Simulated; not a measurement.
# CoO3Sr, PBE +U: a self-consistent calculation at fixed positions

Program: an electronic-structure code (development build), plane waves with its own PAW datasets. The cell is a known structure type with other elements put in, at an estimated volume. It was generated, and needn't be a real material.

## Input

Lengths are in Å, energies in eV and positions fractional. Keys for the starting density, mixing and convergence are left out.

```yaml
crystal:
  lattice:
    - [3.86398525, 0.0, 0.0]
    - [0.0, 3.86398525, 0.0]
    - [0.0, 0.0, 3.86398525]
  atoms:
    - { symbol: Co, position: [0.0, 0.0, 0.0], spin: 5.0 }
    - { symbol: O, position: [0.5, 0.0, 0.0] }
    - { symbol: O, position: [0.0, 0.5, 0.0] }
    - { symbol: O, position: [0.0, 0.0, 0.5] }
    - { symbol: Sr, position: [0.5, 0.5, 0.5] }
kpoints:
  mp_grid: { grid: [5, 5, 5], shift: [0.5, 0.5, 0.5] }
magnetization:
  spin_polarized: true
scf:
  occupations: { method: fermi_dirac }
hamiltonian:
  pseudopotentials: { kind: paw }
  xc: pbe
  hubbard:
    projectors: all-electron-ortho-atomic
    sites: [{ species: Co, l: d, u_eff: 3.98 }]
basis:
  ecutwfc: 420
```

## Result

- Free energy: -10371.1329 eV per cell, -2074.2266 eV per atom (its zero depends on the PAW datasets)
- Energy extrapolated to zero smearing: -10371.0927 eV per cell
- Valence electrons: 45
- k-points at the start of the run: 63 (the crystal's symmetry wasn't imposed)
- Spin: collinear
- Total spin moment of the cell: about 2.7 μB

Electrons near each atom are the smooth valence density's integral over a sphere (radii in Å: Co 1.39, O 0.95, Sr 1.40). The spheres may overlap, only waves up to 11 Å⁻¹ are summed, and the values aren't ionic charges. The spin moments are the program's own, from other spheres that don't overlap.

| Atom | Electrons | Spin moment, μB |
|---|---|---|
| Co 1 | 17.46 | 2.25 |
| O 2 | 5.64 | 0.12 |
| O 3 | 5.64 | 0.12 |
| O 4 | 5.65 | 0.04 |
| Sr 5 | 8.00 | 0.01 |

Eigenvalues of the Hubbard occupation matrices (spin up; spin down):

- Co 1 3d: 0.84 0.85 1.00 1.00 1.00; 0.20 0.26 0.30 0.63 0.98

Long-wave Fourier components of the smooth valence density, as its integral over the cell times exp(-iG·r), in electrons:

| h k l | d, Å | Re | Im |
|---|---|---|---|
| 0 0 1 | 3.864 | 12.7 | 0.00 |
| 0 1 0 | 3.864 | 12.8 | 0.00 |
| 1 0 0 | 3.864 | 12.8 | 0.00 |
| 0 1 1 | 2.732 | 11.6 | 0.00 |
| 0 1 -1 | 2.732 | 11.6 | 0.00 |
| 1 0 1 | 2.732 | 11.6 | 0.00 |
| 1 0 -1 | 2.732 | 11.6 | 0.00 |
| 1 1 0 | 2.732 | 11.6 | 0.00 |
| 1 -1 0 | 2.732 | 11.7 | 0.00 |
| 1 1 1 | 2.231 | -2.99 | 0.00 |
| 1 1 -1 | 2.231 | -2.99 | 0.00 |
| 1 -1 1 | 2.231 | -2.95 | 0.00 |
| 1 -1 -1 | 2.231 | -2.95 | 0.00 |
| 0 0 2 | 1.932 | 19.8 | 0.00 |

This state isn't known to be the ground state.
